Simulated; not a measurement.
# Te4Ho4, PBE: a self-consistent calculation at fixed positions

Program: an electronic-structure code (development build), plane waves with its own PAW datasets. The cell is strained, with displaced atoms. It was generated, and needn't be a real material.

## Input

Lengths are in Å, energies in eV and positions fractional. Keys for the starting density, mixing and convergence are left out.

```yaml
crystal:
  lattice:
    - [-2.922527, 2.938053, 5.992463]
    - [2.968711, -2.999637, 6.046346]
    - [2.926923, 2.950149, -0.00385]
  atoms:
    - { symbol: Te, position: [0.252243, 0.250695, 0.996243], spin: 0.0 }
    - { symbol: Te, position: [0.260963, 0.741776, 0.534492], spin: 0.0 }
    - { symbol: Te, position: [0.737598, 0.262639, 0.495714], spin: 0.0 }
    - { symbol: Te, position: [0.753826, 0.74335, 0.980395], spin: 0.0 }
    - { symbol: Ho, position: [0.997633, 0.992706, 0.01622], spin: 4.0 }
    - { symbol: Ho, position: [0.012124, 0.488804, 0.522876], spin: -4.0 }
    - { symbol: Ho, position: [0.489713, 0.988815, 0.50569], spin: 4.0 }
    - { symbol: Ho, position: [0.467285, 0.507635, 0.999428], spin: -4.0 }
kpoints:
  mp_grid: { grid: [3, 3, 4], shift: [0.0, 0.5, 0.5] }
magnetization:
  spin_polarized: true
scf:
  occupations: { method: fermi_dirac, width: 0.0157 }
hamiltonian:
  pseudopotentials: { kind: paw }
  xc: pbe
basis:
  ecutwfc: 420
```

## Result

- Free energy: -73207.4240 eV per cell, -9150.9280 eV per atom (its zero depends on the PAW datasets)
- Energy extrapolated to zero smearing: -73207.4179 eV per cell
- Valence electrons: 148
- k-points at the start of the run: 18
- Spin: collinear
- Total spin moment of the cell: about 0.0 μB

Electrons near each atom are the smooth valence density's integral over a sphere (radii in Å: Te 1.40, Ho 1.40). The spheres may overlap, only waves up to 11 Å⁻¹ are summed, and the values aren't ionic charges. The spin moments are the program's own, from other spheres that don't overlap.

| Atom | Electrons | Spin moment, μB |
|---|---|---|
| Te 1 | 14.44 | 0.00 |
| Te 2 | 14.48 | 0.00 |
| Te 3 | 14.34 | 0.00 |
| Te 4 | 14.37 | 0.00 |
| Ho 5 | 19.00 | 3.38 |
| Ho 6 | 19.07 | -3.38 |
| Ho 7 | 19.06 | 3.35 |
| Ho 8 | 19.14 | -3.36 |

Long-wave Fourier components of the smooth valence density, as its integral over the cell times exp(-iG·r), in electrons:

| h k l | d, Å | Re | Im |
|---|---|---|---|
| 0 1 0 | 6.910 | -2.55 | 1.79 |
| 1 0 0 | 6.828 | -1.58 | -6.24 |
| 1 1 0 | 6.019 | -0.09 | 1.40 |
| 1 -1 0 | 4.182 | -0.16 | 4.75 |
| 0 0 1 | 4.156 | 0.29 | 5.32 |
| 1 2 0 | 3.636 | -0.09 | -2.15 |
| 2 1 0 | 3.600 | -0.81 | 0.01 |
| 0 1 -1 | 3.573 | 4.19 | 4.94 |
| 1 0 1 | 3.558 | 3.83 | -1.16 |
| 0 1 1 | 3.550 | -2.85 | -1.81 |
| 1 0 -1 | 3.541 | 0.27 | -0.99 |
| 0 2 0 | 3.455 | 16.7 | 3.90 |
| 1 1 -1 | 3.423 | 16.5 | 8.98 |
| 1 1 1 | 3.417 | 16.9 | 1.67 |

This state isn't known to be the ground state. An open f shell has many self-consistent states, and a run often ends in a higher one.
